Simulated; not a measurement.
# SnAs2S5Sc2, r2SCAN: a self-consistent calculation at fixed positions

Program: an electronic-structure code (development build), plane waves with its own PAW datasets. The cell is a crystal's, with a point defect. It was generated, and needn't be a real material.

## Input

Lengths are in Å, energies in eV and positions fractional. Keys for the starting density, mixing and convergence are left out.

```yaml
crystal:
  lattice:
    - [3.194545, 5.468454, -0.000123]
    - [-3.160739, 5.448936, 0.020264]
    - [-0.021864, 0.012472, 6.800017]
  atoms:
    - { symbol: Sn, position: [0.006408, 0.995055, 0.001072] }
    - { symbol: As, position: [0.34331, 0.32312, 0.071914] }
    - { symbol: As, position: [0.657529, 0.658818, 0.937332] }
    - { symbol: S, position: [0.11163, 0.214939, 0.243965] }
    - { symbol: S, position: [0.655426, 0.111971, 0.213545] }
    - { symbol: S, position: [0.224147, 0.671615, 0.239793] }
    - { symbol: S, position: [0.883752, 0.778768, 0.772749] }
    - { symbol: S, position: [0.341816, 0.897541, 0.764303] }
    - { symbol: Sc, position: [0.341185, 0.329449, 0.60684] }
    - { symbol: Sc, position: [0.65455, 0.66727, 0.411555] }
kpoints:
  mp_grid: { grid: [3, 4, 3], shift: [0.0, 0.0, 0.5] }
magnetization:
  spin_polarized: false
scf:
  occupations: { method: fermi_dirac }
  lower_state_search: "off"
hamiltonian:
  pseudopotentials: { kind: paw }
  xc: r2scan
total_charge: 1
basis:
  ecutwfc: 500
```

## Result

- Free energy: -24587.9420 eV per cell, -2458.7942 eV per atom (its zero depends on the PAW datasets)
- Energy extrapolated to zero smearing: -24587.8215 eV per cell
- Valence electrons: 95
- k-points at the start of the run: 19
- Spin: not polarised

Electrons near each atom are the smooth valence density's integral over a sphere (radii in Å: Sn 1.40, As 1.40, S 1.32, Sc 1.40). The spheres may overlap, only waves up to 11 Å⁻¹ are summed, and the values aren't ionic charges.

| Atom | Electrons |
|---|---|
| Sn 1 | 12.45 |
| As 2 | 14.56 |
| As 3 | 14.17 |
| S 4 | 5.40 |
| S 5 | 5.65 |
| S 6 | 5.42 |
| S 7 | 5.40 |
| S 8 | 5.46 |
| Sc 9 | 9.11 |
| Sc 10 | 9.09 |

Long-wave Fourier components of the smooth valence density, as its integral over the cell times exp(-iG·r), in electrons:

| h k l | d, Å | Re | Im |
|---|---|---|---|
| 0 0 1 | 6.800 | 24.5 | -4.90 |
| 1 0 0 | 5.507 | -9.93 | -5.04 |
| 0 1 0 | 5.478 | -2.95 | 3.50 |
| 1 1 0 | 5.459 | -8.35 | 1.60 |
| 1 0 -1 | 4.287 | 8.48 | 0.82 |
| 0 1 1 | 4.281 | -3.09 | 1.21 |
| 1 0 1 | 4.272 | 1.99 | -0.55 |
| 1 1 1 | 4.264 | 10.2 | -2.68 |
| 0 1 -1 | 4.250 | 16.4 | -1.56 |
| 1 1 -1 | 4.249 | 2.10 | 4.03 |
| 0 0 2 | 3.400 | 12.4 | -1.99 |
| 1 -1 0 | 3.178 | 38.4 | -1.06 |
| 2 1 0 | 3.166 | 33.6 | -0.86 |
| 1 2 0 | 3.150 | 37.5 | 3.62 |

This state isn't known to be the ground state.
